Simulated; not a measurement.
# Ba4O8Tl4, r2SCAN: a self-consistent calculation at fixed positions

Program: an electronic-structure code (development build), plane waves with its own PAW datasets. The cell is a known structure type with other elements put in, at an estimated volume. It was generated, and needn't be a real material.

## Input

Lengths are in Å, energies in eV and positions fractional. Keys for the starting density, mixing and convergence are left out.

```yaml
crystal:
  lattice:
    - [3.790309, 0.0, 0.0]
    - [0.0, 6.387602, 0.0]
    - [0.0, 0.0, 12.375461]
  atoms:
    - { symbol: Ba, position: [0.25, 0.1046, 0.1424] }
    - { symbol: Ba, position: [0.75, 0.3954, 0.6424] }
    - { symbol: Ba, position: [0.75, 0.8954, 0.8576] }
    - { symbol: Ba, position: [0.25, 0.6046, 0.3576] }
    - { symbol: O, position: [0.25, 0.236, 0.47] }
    - { symbol: O, position: [0.75, 0.264, 0.97] }
    - { symbol: O, position: [0.75, 0.764, 0.53] }
    - { symbol: O, position: [0.25, 0.736, 0.03] }
    - { symbol: O, position: [0.25, 0.651, 0.748] }
    - { symbol: O, position: [0.75, 0.849, 0.248] }
    - { symbol: O, position: [0.75, 0.349, 0.252] }
    - { symbol: O, position: [0.25, 0.151, 0.752] }
    - { symbol: Tl, position: [0.25, 0.9041, 0.6074] }
    - { symbol: Tl, position: [0.75, 0.5959, 0.1074] }
    - { symbol: Tl, position: [0.75, 0.0959, 0.3926] }
    - { symbol: Tl, position: [0.25, 0.4041, 0.8926] }
kpoints:
  mp_grid: { grid: [5, 3, 2], shift: [0.0, 0.0, 0.5] }
magnetization:
  spin_polarized: false
scf:
  occupations: { method: fermi_dirac }
  lower_state_search: "off"
hamiltonian:
  pseudopotentials: { kind: paw }
  xc: r2scan
basis:
  ecutwfc: 500
```

## Result

- Free energy: -74247.2517 eV per cell, -4640.4532 eV per atom (its zero depends on the PAW datasets)
- Energy extrapolated to zero smearing: -74247.1816 eV per cell
- Valence electrons: 140
- k-points at the start of the run: 6
- Spin: not polarised

Electrons near each atom are the smooth valence density's integral over a sphere (radii in Å: Ba 1.40, O 0.95, Tl 1.40). The spheres may overlap, only waves up to 11 Å⁻¹ are summed, and the values aren't ionic charges.

| Atom | Electrons |
|---|---|
| Ba 1 | 7.37 |
| Ba 2 | 7.37 |
| Ba 3 | 7.37 |
| Ba 4 | 7.37 |
| O 5 | 5.58 |
| O 6 | 5.58 |
| O 7 | 5.58 |
| O 8 | 5.58 |
| O 9 | 5.59 |
| O 10 | 5.59 |
| O 11 | 5.59 |
| O 12 | 5.59 |
| Tl 13 | 11.29 |
| Tl 14 | 11.29 |
| Tl 15 | 11.29 |
| Tl 16 | 11.29 |

Long-wave Fourier components of the smooth valence density, as its integral over the cell times exp(-iG·r), in electrons:

| h k l | d, Å | Re | Im |
|---|---|---|---|
| 0 0 2 | 6.188 | 1.38 | 0.00 |
| 0 1 1 | 5.676 | -15.1 | 0.00 |
| 0 1 -1 | 5.676 | -15.1 | 0.00 |
| 0 1 2 | 4.444 | 15.3 | 0.00 |
| 0 1 -2 | 4.444 | -15.3 | 0.00 |
| 1 0 1 | 3.624 | 22.7 | 0.00 |
| 1 0 -1 | 3.624 | -22.7 | 0.00 |
| 0 1 3 | 3.465 | -2.85 | 0.00 |
| 0 1 -3 | 3.465 | -2.85 | 0.00 |
| 0 2 0 | 3.194 | -10.3 | 0.00 |
| 1 1 1 | 3.152 | -0.29 | 0.00 |
| 1 1 -1 | 3.152 | -0.29 | 0.00 |
| 1 -1 1 | 3.152 | 0.29 | 0.00 |
| 1 -1 -1 | 3.152 | 0.29 | 0.00 |

This state isn't known to be the ground state.
